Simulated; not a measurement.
# S4Tl2Co4, r2SCAN: a self-consistent calculation at fixed positions

Program: an electronic-structure code (development build), plane waves with its own PAW datasets. The cell matches entry 1524706 of the Crystallography Open Database, at 0.981 times its volume per atom.

## Input

Lengths are in Å, energies in eV and positions fractional. Keys for the starting density, mixing and convergence are left out.

```yaml
crystal:
  lattice:
    - [0.0, 0.0, 12.87381154]
    - [-3.71726837, 3.71726837, 0.0]
    - [1.85863418, 1.85863418, -6.43690577]
  atoms:
    - { symbol: S, position: [0.3474, 0.0, 0.0] }
    - { symbol: S, position: [0.8474, 0.5, 0.0] }
    - { symbol: S, position: [0.1526, 0.5, 0.0] }
    - { symbol: S, position: [0.6526, 0.0, 0.0] }
    - { symbol: Tl, position: [0.0, 0.0, 0.0] }
    - { symbol: Tl, position: [0.5, 0.5, 0.0] }
    - { symbol: Co, position: [0.0, 0.75, 0.5] }
    - { symbol: Co, position: [0.5, 0.25, 0.5] }
    - { symbol: Co, position: [0.0, 0.25, 0.5] }
    - { symbol: Co, position: [0.5, 0.75, 0.5] }
kpoints:
  mp_grid: { grid: [4, 4, 7], shift: [0.0, 0.0, 0.5] }
magnetization:
  spin_polarized: true
scf:
  occupations: { method: fermi_dirac }
hamiltonian:
  pseudopotentials: { kind: paw }
  xc: r2scan
basis:
  ecutwfc: 500
```

## Result

- Free energy: -47070.1852 eV per cell, -4707.0185 eV per atom (its zero depends on the PAW datasets)
- Energy extrapolated to zero smearing: -47070.0907 eV per cell
- Valence electrons: 118
- k-points at the start of the run: 45
- Spin: collinear
- Total spin moment of the cell: about 8.2 μB

Electrons near each atom are the smooth valence density's integral over a sphere (radii in Å: S 1.32, Tl 1.40, Co 1.39). The spheres may overlap, only waves up to 11 Å⁻¹ are summed, and the values aren't ionic charges. The spin moments are the program's own, from other spheres that don't overlap.

| Atom | Electrons | Spin moment, μB |
|---|---|---|
| S 1 | 5.64 | 0.12 |
| S 2 | 5.64 | 0.12 |
| S 3 | 5.64 | 0.12 |
| S 4 | 5.64 | 0.12 |
| Tl 5 | 11.23 | 0.02 |
| Tl 6 | 11.23 | 0.02 |
| Co 7 | 17.10 | 1.83 |
| Co 8 | 17.10 | 1.83 |
| Co 9 | 17.10 | 1.83 |
| Co 10 | 17.10 | 1.83 |

Long-wave Fourier components of the smooth valence density, as its integral over the cell times exp(-iG·r), in electrons:

| h k l | d, Å | Re | Im |
|---|---|---|---|
| 2 0 -1 | 6.437 | -47.7 | 0.00 |
| 1 1 -1 | 3.571 | 8.46 | 0.00 |
| 1 -1 0 | 3.571 | 8.46 | 0.00 |
| 1 1 0 | 3.571 | 8.46 | 0.00 |
| 1 -1 -1 | 3.571 | 8.46 | 0.00 |
| 4 0 -2 | 3.219 | 57.8 | 0.00 |
| 3 -1 -1 | 2.810 | 21.8 | 0.00 |
| 3 1 -2 | 2.810 | 21.8 | 0.00 |
| 3 1 -1 | 2.810 | 21.8 | 0.00 |
| 3 -1 -2 | 2.810 | 21.8 | 0.00 |
| 0 2 0 | 2.628 | -26.7 | 0.00 |
| 0 0 1 | 2.628 | -26.7 | 0.00 |
| 2 2 -1 | 2.433 | 53.0 | 0.00 |
| 2 -2 -1 | 2.433 | 53.0 | 0.00 |

This state isn't known to be the ground state.
